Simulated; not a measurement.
# SrRu12, PBE: a self-consistent calculation at fixed positions

Program: an electronic-structure code (development build), plane waves with its own PAW datasets. The cell is a known structure type with other elements put in, at an estimated volume. It was generated, and needn't be a real material.

## Input

Lengths are in Å, energies in eV and positions fractional. Keys for the starting density, mixing and convergence are left out.

```yaml
crystal:
  lattice:
    - [0.0, 0.0, 4.780804]
    - [4.310921, -4.310921, 2.390402]
    - [4.310921, 4.310921, -2.390402]
  atoms:
    - { symbol: Sr, position: [0.0, 0.0, 0.0] }
    - { symbol: Ru, position: [0.0, 0.36, 0.36] }
    - { symbol: Ru, position: [0.36, 0.64, 0.36] }
    - { symbol: Ru, position: [0.0, 0.64, 0.64] }
    - { symbol: Ru, position: [0.64, 0.36, 0.64] }
    - { symbol: Ru, position: [0.5, 0.78, 0.78] }
    - { symbol: Ru, position: [0.28, 0.22, 0.78] }
    - { symbol: Ru, position: [0.5, 0.22, 0.22] }
    - { symbol: Ru, position: [0.72, 0.78, 0.22] }
    - { symbol: Ru, position: [0.5, 0.0, 0.5] }
    - { symbol: Ru, position: [0.5, 0.5, 0.0] }
    - { symbol: Ru, position: [0.0, 0.0, 0.5] }
    - { symbol: Ru, position: [0.0, 0.5, 0.0] }
kpoints:
  mp_grid: { grid: [4, 3, 3], shift: [0.5, 0.5, 0.5] }
magnetization:
  spin_polarized: false
scf:
  occupations: { method: cold, width: 0.033 }
  lower_state_search: "off"
hamiltonian:
  pseudopotentials: { kind: paw }
  xc: pbe
basis:
  ecutwfc: 420
```

## Result

- Free energy: -74081.6425 eV per cell, -5698.5879 eV per atom (its zero depends on the PAW datasets)
- Energy extrapolated to zero smearing: -74081.6427 eV per cell
- Valence electrons: 202
- k-points at the start of the run: 12
- Spin: not polarised

Electrons near each atom are the smooth valence density's integral over a sphere (radii in Å: Sr 1.40, Ru 1.40). The spheres may overlap, only waves up to 11 Å⁻¹ are summed, and the values aren't ionic charges.

| Atom | Electrons |
|---|---|
| Sr 1 | 8.40 |
| Ru 2 | 15.51 |
| Ru 3 | 15.51 |
| Ru 4 | 15.51 |
| Ru 5 | 15.51 |
| Ru 6 | 15.70 |
| Ru 7 | 15.70 |
| Ru 8 | 15.70 |
| Ru 9 | 15.70 |
| Ru 10 | 15.98 |
| Ru 11 | 15.98 |
| Ru 12 | 15.98 |
| Ru 13 | 15.98 |

Long-wave Fourier components of the smooth valence density, as its integral over the cell times exp(-iG·r), in electrons:

| h k l | d, Å | Re | Im |
|---|---|---|---|
| 0 0 1 | 6.097 | -17.1 | 0.00 |
| 0 1 0 | 6.097 | -17.1 | 0.00 |
| 0 1 1 | 4.311 | -20.9 | 0.00 |
| 0 1 -1 | 4.311 | -20.9 | 0.00 |
| 1 0 0 | 4.181 | -13.5 | 0.00 |
| 1 0 -1 | 4.181 | -13.5 | 0.00 |
| 1 1 0 | 4.181 | -13.5 | 0.00 |
| 1 1 -1 | 4.181 | -13.5 | 0.00 |
| 0 0 2 | 3.048 | 0.15 | 0.00 |
| 0 2 0 | 3.048 | 0.15 | 0.00 |
| 1 0 1 | 3.001 | 3.09 | 0.00 |
| 1 0 -2 | 3.001 | 3.09 | 0.00 |
| 1 1 1 | 3.001 | 3.09 | 0.00 |
| 1 2 0 | 3.001 | 3.09 | 0.00 |

This state isn't known to be the ground state.
